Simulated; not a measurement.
# ErO4Bi2Cl, PBE: a self-consistent calculation at fixed positions

Program: an electronic-structure code (development build), plane waves with its own PAW datasets. The cell is strained, with displaced atoms. It was generated, and needn't be a real material.

## Input

Lengths are in Å, energies in eV and positions fractional. Keys for the starting density, mixing and convergence are left out.

```yaml
crystal:
  lattice:
    - [3.915305, 0.019724, 0.025462]
    - [0.019724, 4.003817, -0.08511]
    - [0.05884, -0.196684, 9.249321]
  atoms:
    - { symbol: Er, position: [0.982316, 0.009608, 0.999502] }
    - { symbol: O, position: [0.507379, 0.065116, 0.859429] }
    - { symbol: O, position: [0.01404, 0.49668, 0.841225] }
    - { symbol: O, position: [0.437405, 0.024517, 0.135999] }
    - { symbol: O, position: [0.020532, 0.474177, 0.143116] }
    - { symbol: Bi, position: [0.485897, 0.535874, 0.691752] }
    - { symbol: Bi, position: [0.491458, 0.470006, 0.27654] }
    - { symbol: Cl, position: [0.043112, 0.015781, 0.501045] }
kpoints:
  mp_grid: { grid: [5, 5, 2], shift: [0.0, 0.0, 0.5] }
magnetization:
  spin_polarized: false
scf:
  occupations: { method: fermi_dirac }
  lower_state_search: "off"
hamiltonian:
  pseudopotentials: { kind: paw }
  xc: pbe
basis:
  ecutwfc: 420
```

## Result

- Free energy: -40231.3973 eV per cell, -5028.9247 eV per atom (its zero depends on the PAW datasets)
- Energy extrapolated to zero smearing: -40231.1066 eV per cell
- Valence electrons: 83
- k-points at the start of the run: 25
- Spin: not polarised

Electrons near each atom are the smooth valence density's integral over a sphere (radii in Å: Er 1.40, O 0.95, Bi 1.40, Cl 1.28). The spheres may overlap, only waves up to 11 Å⁻¹ are summed, and the values aren't ionic charges.

| Atom | Electrons |
|---|---|
| Er 1 | 20.00 |
| O 2 | 5.54 |
| O 3 | 5.54 |
| O 4 | 5.64 |
| O 5 | 5.63 |
| Bi 6 | 12.50 |
| Bi 7 | 12.64 |
| Cl 8 | 6.17 |

Long-wave Fourier components of the smooth valence density, as its integral over the cell times exp(-iG·r), in electrons:

| h k l | d, Å | Re | Im |
|---|---|---|---|
| 0 0 1 | 9.242 | 21.5 | -0.12 |
| 0 0 2 | 4.621 | -0.52 | -4.01 |
| 0 1 0 | 4.001 | 1.77 | -4.91 |
| 1 0 0 | 3.915 | 1.96 | -3.64 |
| 0 1 -1 | 3.730 | 20.4 | -3.49 |
| 1 0 1 | 3.622 | 14.8 | 2.11 |
| 0 1 1 | 3.616 | 13.7 | -3.21 |
| 1 0 -1 | 3.588 | 17.7 | 1.06 |
| 0 1 -2 | 3.091 | 31.0 | -3.06 |
| 0 0 3 | 3.081 | 5.49 | 1.97 |
| 1 0 2 | 3.007 | 27.1 | 4.14 |
| 1 0 -2 | 2.968 | 31.6 | -0.04 |
| 0 1 2 | 2.963 | 34.0 | 1.93 |
| 1 1 0 | 2.813 | 14.5 | 1.27 |

This state isn't known to be the ground state.
